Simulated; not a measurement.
# BaSnS4Ag2, LDA: a self-consistent calculation at fixed positions

Program: an electronic-structure code (development build), plane waves with its own PAW datasets. The cell is a crystal's, with a point defect. It was generated, and needn't be a real material.

## Input

Lengths are in Å, energies in eV and positions fractional. Keys for the starting density, mixing and convergence are left out.

```yaml
crystal:
  lattice:
    - [-3.60629, 4.06023, 3.454472]
    - [3.60735, -4.155196, 3.568039]
    - [3.699278, 4.236842, -3.566937]
  atoms:
    - { symbol: Ba, position: [0.011885, 0.014342, 0.000426] }
    - { symbol: Sn, position: [0.502758, 0.002055, 0.49762] }
    - { symbol: S, position: [0.221353, 0.518352, 0.714519] }
    - { symbol: Ag, position: [0.788193, 0.499155, 0.288731] }
    - { symbol: Ag, position: [0.542003, 0.396732, 0.527414] }
    - { symbol: S, position: [0.876273, 0.999541, 0.461246] }
    - { symbol: S, position: [0.461399, 0.983205, 0.858686] }
    - { symbol: S, position: [0.125768, 0.595747, 0.140214] }
kpoints:
  mp_grid: { grid: [4, 4, 3], shift: [0.0, 0.0, 0.0] }
magnetization:
  spin_polarized: false
scf:
  occupations: { method: fermi_dirac }
  lower_state_search: "off"
hamiltonian:
  pseudopotentials: { kind: paw }
  xc: lda
basis:
  ecutwfc: 420
```

## Result

- Free energy: -30055.8569 eV per cell, -3756.9821 eV per atom (its zero depends on the PAW datasets)
- Energy extrapolated to zero smearing: -30055.8300 eV per cell
- Valence electrons: 86
- k-points at the start of the run: 26
- Spin: not polarised

Electrons near each atom are the smooth valence density's integral over a sphere (radii in Å: Ba 1.40, Sn 1.40, S 1.32, Ag 1.40). The spheres may overlap, only waves up to 11 Å⁻¹ are summed, and the values aren't ionic charges.

| Atom | Electrons |
|---|---|
| Ba 1 | 7.29 |
| Sn 2 | 12.40 |
| S 3 | 5.00 |
| Ag 4 | 18.01 |
| Ag 5 | 18.18 |
| S 6 | 5.18 |
| S 7 | 5.20 |
| S 8 | 5.24 |

Long-wave Fourier components of the smooth valence density, as the integral over the cell of the density times exp(-iG·r), in electrons:

| h k l | d, Å | Re | Im |
|---|---|---|---|
| 0 0 1 | 5.544 | -24.8 | -10.1 |
| 0 1 -1 | 5.431 | 6.40 | -3.26 |
| 1 -1 0 | 5.422 | -5.90 | -21.0 |
| 1 0 0 | 5.288 | -13.7 | 14.2 |
| 0 1 0 | 5.064 | -10.9 | -7.09 |
| 1 0 -1 | 5.060 | 9.92 | -1.39 |
| 1 -1 1 | 4.147 | -14.2 | 15.7 |
| 1 -1 -1 | 3.653 | 13.0 | 8.20 |
| 1 1 -1 | 3.510 | 10.3 | -7.33 |
| 0 1 -2 | 3.264 | 20.5 | -14.2 |
| 1 -2 1 | 3.215 | 23.3 | -23.0 |
| 1 0 1 | 3.202 | 35.6 | -18.9 |
| 2 -1 0 | 3.154 | 22.1 | 13.0 |
| 1 0 -2 | 3.051 | -9.68 | -5.01 |

This state isn't known to be the ground state.
